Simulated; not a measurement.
# InTl2I6, r2SCAN: a self-consistent calculation at fixed positions

Program: an electronic-structure code (development build), plane waves with its own PAW datasets. The cell is a known structure type with other elements put in, at an estimated volume. It was generated, and needn't be a real material.

## Input

Lengths are in Å, energies in eV and positions fractional. Keys for the starting density, mixing and convergence are left out.

```yaml
crystal:
  lattice:
    - [0.0, 5.706115, 5.706115]
    - [5.706115, 0.0, 5.706115]
    - [5.706115, 5.706115, 0.0]
  atoms:
    - { symbol: In, position: [0.0, 0.0, 0.0] }
    - { symbol: Tl, position: [0.25, 0.25, 0.25] }
    - { symbol: Tl, position: [0.75, 0.75, 0.75] }
    - { symbol: I, position: [0.755, 0.245, 0.245] }
    - { symbol: I, position: [0.245, 0.755, 0.245] }
    - { symbol: I, position: [0.245, 0.755, 0.755] }
    - { symbol: I, position: [0.755, 0.245, 0.755] }
    - { symbol: I, position: [0.245, 0.245, 0.755] }
    - { symbol: I, position: [0.755, 0.755, 0.245] }
kpoints:
  mp_grid: { grid: [3, 3, 3], shift: [0.0, 0.0, 0.0] }
magnetization:
  spin_polarized: false
scf:
  occupations: { method: methfessel_paxton, width: 0.0119 }
  lower_state_search: "off"
hamiltonian:
  pseudopotentials: { kind: paw }
  xc: r2scan
basis:
  ecutwfc: 500
```

## Result

- Free energy: -73701.5372 eV per cell, -8189.0597 eV per atom (its zero depends on the PAW datasets)
- Energy extrapolated to zero smearing: -73701.5368 eV per cell
- Valence electrons: 141
- k-points at the start of the run: 4
- Spin: not polarised

Electrons near each atom are the smooth valence density's integral over a sphere (radii in Å: In 1.40, Tl 1.40, I 1.40). The spheres may overlap, only waves up to 11 Å⁻¹ are summed, and the values aren't ionic charges.

| Atom | Electrons |
|---|---|
| In 1 | 11.49 |
| Tl 2 | 11.06 |
| Tl 3 | 11.06 |
| I 4 | 15.09 |
| I 5 | 15.09 |
| I 6 | 15.09 |
| I 7 | 15.09 |
| I 8 | 15.09 |
| I 9 | 15.09 |

Long-wave Fourier components of the smooth valence density, as its integral over the cell times exp(-iG·r), in electrons:

| h k l | d, Å | Re | Im |
|---|---|---|---|
| 0 0 1 | 6.589 | 14.1 | 0.00 |
| 0 1 0 | 6.589 | 14.1 | 0.00 |
| 1 0 0 | 6.589 | 14.1 | 0.00 |
| 1 1 1 | 6.589 | 14.1 | 0.00 |
| 0 1 1 | 5.706 | 18.8 | 0.00 |
| 1 0 1 | 5.706 | 18.8 | 0.00 |
| 1 1 0 | 5.706 | 18.8 | 0.00 |
| 0 1 -1 | 4.035 | 1.87 | 0.00 |
| 1 0 -1 | 4.035 | 1.87 | 0.00 |
| 1 1 2 | 4.035 | 1.87 | 0.00 |
| 1 2 1 | 4.035 | 1.87 | 0.00 |
| 1 -1 0 | 4.035 | 1.87 | 0.00 |
| 2 1 1 | 4.035 | 1.87 | 0.00 |
| 0 1 2 | 3.441 | 7.64 | 0.00 |

This state isn't known to be the ground state.
